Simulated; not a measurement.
# Te2Tm2, PBE: a self-consistent calculation at fixed positions

Program: an electronic-structure code (development build), plane waves with its own PAW datasets. The cell matches entry 1539394 of the Crystallography Open Database, at 1.030 times its volume per atom.

## Input

Lengths are in Å, energies in eV and positions fractional. Keys for the starting density, mixing and convergence are left out.

```yaml
crystal:
  lattice:
    - [0.0, 6.4009909, 6.4009909]
    - [3.20049545, 0.0, 3.20049545]
    - [3.20049545, 3.20049545, 0.0]
  atoms:
    - { symbol: Te, position: [0.0, 0.0, 0.0] }
    - { symbol: Te, position: [0.5, 0.0, 0.0] }
    - { symbol: Tm, position: [0.25, 0.5, 0.5] }
    - { symbol: Tm, position: [0.75, 0.5, 0.5] }
kpoints:
  mp_grid: { grid: [3, 5, 5], shift: [0.5, 0.0, 0.0] }
magnetization:
  spin_polarized: true
scf:
  occupations: { method: fermi_dirac }
hamiltonian:
  pseudopotentials: { kind: paw }
  xc: pbe
basis:
  ecutwfc: 420
```

## Result

- Free energy: -39789.3871 eV per cell, -9947.3468 eV per atom (its zero depends on the PAW datasets)
- Energy extrapolated to zero smearing: -39789.1684 eV per cell
- Valence electrons: 78
- k-points at the start of the run: 24
- Spin: collinear
- Total spin moment of the cell: about 2.2 μB

Electrons near each atom are the smooth valence density's integral over a sphere (radii in Å: Te 1.40, Tm 1.40). The spheres may overlap, only waves up to 11 Å⁻¹ are summed, and the values aren't ionic charges. The spin moments are the program's own, from other spheres that don't overlap.

| Atom | Electrons | Spin moment, μB |
|---|---|---|
| Te 1 | 14.26 | 0.00 |
| Te 2 | 14.26 | 0.00 |
| Tm 3 | 20.78 | 1.14 |
| Tm 4 | 20.78 | 1.14 |

Long-wave Fourier components of the smooth valence density, as its integral over the cell times exp(-iG·r), in electrons:

| h k l | d, Å | Re | Im |
|---|---|---|---|
| 0 0 1 | 3.696 | -12.8 | 0.00 |
| 0 1 0 | 3.696 | -12.8 | 0.00 |
| 2 0 0 | 3.696 | -12.8 | 0.00 |
| 2 1 1 | 3.696 | -12.8 | 0.00 |
| 0 1 1 | 3.200 | 52.6 | 0.00 |
| 2 0 1 | 3.200 | 52.6 | 0.00 |
| 2 1 0 | 3.200 | 52.6 | 0.00 |
| 0 1 -1 | 2.263 | 40.1 | 0.00 |
| 2 0 -1 | 2.263 | 40.1 | 0.00 |
| 2 1 2 | 2.263 | 40.1 | 0.00 |
| 2 2 1 | 2.263 | 40.1 | 0.00 |
| 2 -1 0 | 2.263 | 40.1 | 0.00 |
| 4 1 1 | 2.263 | 40.1 | 0.00 |
| 2 1 -1 | 1.930 | -11.4 | 0.00 |

This state isn't known to be the ground state. An open f shell has many self-consistent states, and a run often ends in a higher one.
